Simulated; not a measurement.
# Ge4F2, PBE: a self-consistent calculation at fixed positions

Program: an electronic-structure code (development build), plane waves with its own PAW datasets. The cell is a known structure type with other elements put in, then strained and with its atoms displaced. It was generated, and needn't be a real material.

## Input

Lengths are in Å, energies in eV and positions fractional. Keys for the starting density, mixing and convergence are left out.

```yaml
crystal:
  lattice:
    - [0.037212, 3.757185, -0.040438]
    - [3.707817, 0.037212, 0.033706]
    - [1.815776, 1.965269, -6.490215]
  atoms:
    - { symbol: Ge, position: [0.381083, 0.410361, 0.182399] }
    - { symbol: Ge, position: [0.157834, 0.659693, 0.682851] }
    - { symbol: Ge, position: [0.350868, 0.831076, 0.312144] }
    - { symbol: Ge, position: [0.592694, 0.595949, 0.818675] }
    - { symbol: F, position: [0.988285, 0.012868, 0.999128] }
    - { symbol: F, position: [0.739201, 0.23209, 0.508602] }
kpoints:
  mp_grid: { grid: [5, 5, 3], shift: [0.5, 0.5, 0.0] }
magnetization:
  spin_polarized: false
scf:
  occupations: { method: fermi_dirac }
  lower_state_search: "off"
hamiltonian:
  pseudopotentials: { kind: paw }
  xc: pbe
basis:
  ecutwfc: 420
```

## Result

- Free energy: -18789.4511 eV per cell, -3131.5752 eV per atom (its zero depends on the PAW datasets)
- Energy extrapolated to zero smearing: -18789.4277 eV per cell
- Valence electrons: 70
- k-points at the start of the run: 38
- Spin: not polarised

Electrons near each atom are the smooth valence density's integral over a sphere (radii in Å: Ge 1.40, F 0.96). The spheres may overlap, only waves up to 11 Å⁻¹ are summed, and the values aren't ionic charges.

| Atom | Electrons |
|---|---|
| Ge 1 | 13.75 |
| Ge 2 | 13.61 |
| Ge 3 | 13.72 |
| Ge 4 | 13.63 |
| F 5 | 6.61 |
| F 6 | 6.61 |

Long-wave Fourier components of the smooth valence density, as its integral over the cell times exp(-iG·r), in electrons:

| h k l | d, Å | Re | Im |
|---|---|---|---|
| 0 0 1 | 6.485 | 0.51 | 0.18 |
| 1 0 1 | 3.629 | -12.6 | 11.1 |
| 1 0 0 | 3.587 | -11.6 | -12.4 |
| 0 1 0 | 3.581 | -11.7 | 12.2 |
| 0 1 1 | 3.547 | -11.6 | -11.2 |
| 0 0 2 | 3.243 | -15.6 | -0.90 |
| 1 0 2 | 2.866 | 6.56 | 8.82 |
| 0 1 -1 | 2.840 | 7.35 | 7.29 |
| 1 0 -1 | 2.806 | 10.2 | -8.31 |
| 0 1 2 | 2.789 | 8.05 | -9.82 |
| 1 1 1 | 2.665 | -0.08 | 0.07 |
| 1 -1 0 | 2.612 | -0.14 | 3.80 |
| 1 1 2 | 2.467 | 24.9 | 1.07 |
| 1 1 0 | 2.463 | 22.2 | 1.19 |

This state isn't known to be the ground state.
